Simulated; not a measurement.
# Si2LuRh2, HSE06: a self-consistent calculation at fixed positions

Program: an electronic-structure code (development build), plane waves with its own PAW datasets. The cell is strained, with displaced atoms. It was generated, and needn't be a real material.

## Input

Lengths are in Å, energies in eV and positions fractional. Keys for the starting density, mixing and convergence are left out.

```yaml
crystal:
  lattice:
    - [0.017069, 3.968613, 0.002334]
    - [4.03908, 0.017069, 0.021609]
    - [2.001555, 1.989976, -4.908069]
  atoms:
    - { symbol: Si, position: [0.348699, 0.338402, 0.290078] }
    - { symbol: Si, position: [0.661844, 0.749925, 0.68688] }
    - { symbol: Lu, position: [0.962537, 0.962982, 0.029244] }
    - { symbol: Rh, position: [0.760384, 0.275438, 0.461614], spin: 1.0 }
    - { symbol: Rh, position: [0.295307, 0.758123, 0.49034], spin: -1.0 }
kpoints:
  mp_grid: { grid: [3, 3, 2], shift: [0, 0, 0] }
magnetization:
  spin_polarized: true
scf:
  occupations: { method: fermi_dirac, width: 0.0375 }
hamiltonian:
  pseudopotentials: { kind: paw }
  xc: hse06
basis:
  ecutwfc: 420
```

## Result

The hybrid ran on the mesh above. Its free energy and density were then corrected to a 5×5×4 mesh, by adding the change that a PBE run showed between the two meshes.

- Free energy: -28817.4501 eV per cell, -5763.4900 eV per atom (its zero depends on the PAW datasets)
- Valence electrons: 67
- k-points at the start of the run: 10
- Spin: collinear
- Total spin moment of the cell: about -0.1 μB

Electrons near each atom are the smooth valence density's integral over a sphere (radii in Å: Si 1.40, Lu 1.40, Rh 1.40). The spheres may overlap, only waves up to 11 Å⁻¹ are summed, and the values aren't ionic charges. The spin moments are the program's own, from other spheres that don't overlap.

| Atom | Electrons | Spin moment, μB |
|---|---|---|
| Si 1 | 4.58 | 0.00 |
| Si 2 | 4.66 | 0.00 |
| Lu 3 | 22.82 | 0.00 |
| Rh 4 | 17.21 | -0.04 |
| Rh 5 | 17.07 | -0.04 |

Long-wave Fourier components of the smooth valence density, as its integral over the cell times exp(-iG·r), in electrons:

| h k l | d, Å | Re | Im |
|---|---|---|---|
| 0 0 1 | 4.920 | -8.65 | -8.25 |
| 0 1 0 | 3.751 | 16.4 | 4.87 |
| 0 1 1 | 3.722 | 15.3 | 1.52 |
| 1 0 0 | 3.682 | 13.9 | 5.02 |
| 1 0 1 | 3.679 | 21.9 | 0.79 |
| 1 1 1 | 2.843 | -2.66 | 6.87 |
| 1 -1 0 | 2.819 | -2.01 | 1.93 |
| 0 1 -1 | 2.559 | 17.8 | 5.21 |
| 0 1 2 | 2.533 | 18.4 | -1.76 |
| 1 0 -1 | 2.530 | 15.5 | 6.03 |
| 1 0 2 | 2.527 | 11.1 | -2.55 |
| 1 1 0 | 2.470 | 29.8 | 2.13 |
| 0 0 2 | 2.460 | 29.6 | -0.36 |
| 1 -1 1 | 2.453 | 31.2 | -1.58 |

This state isn't known to be the ground state.
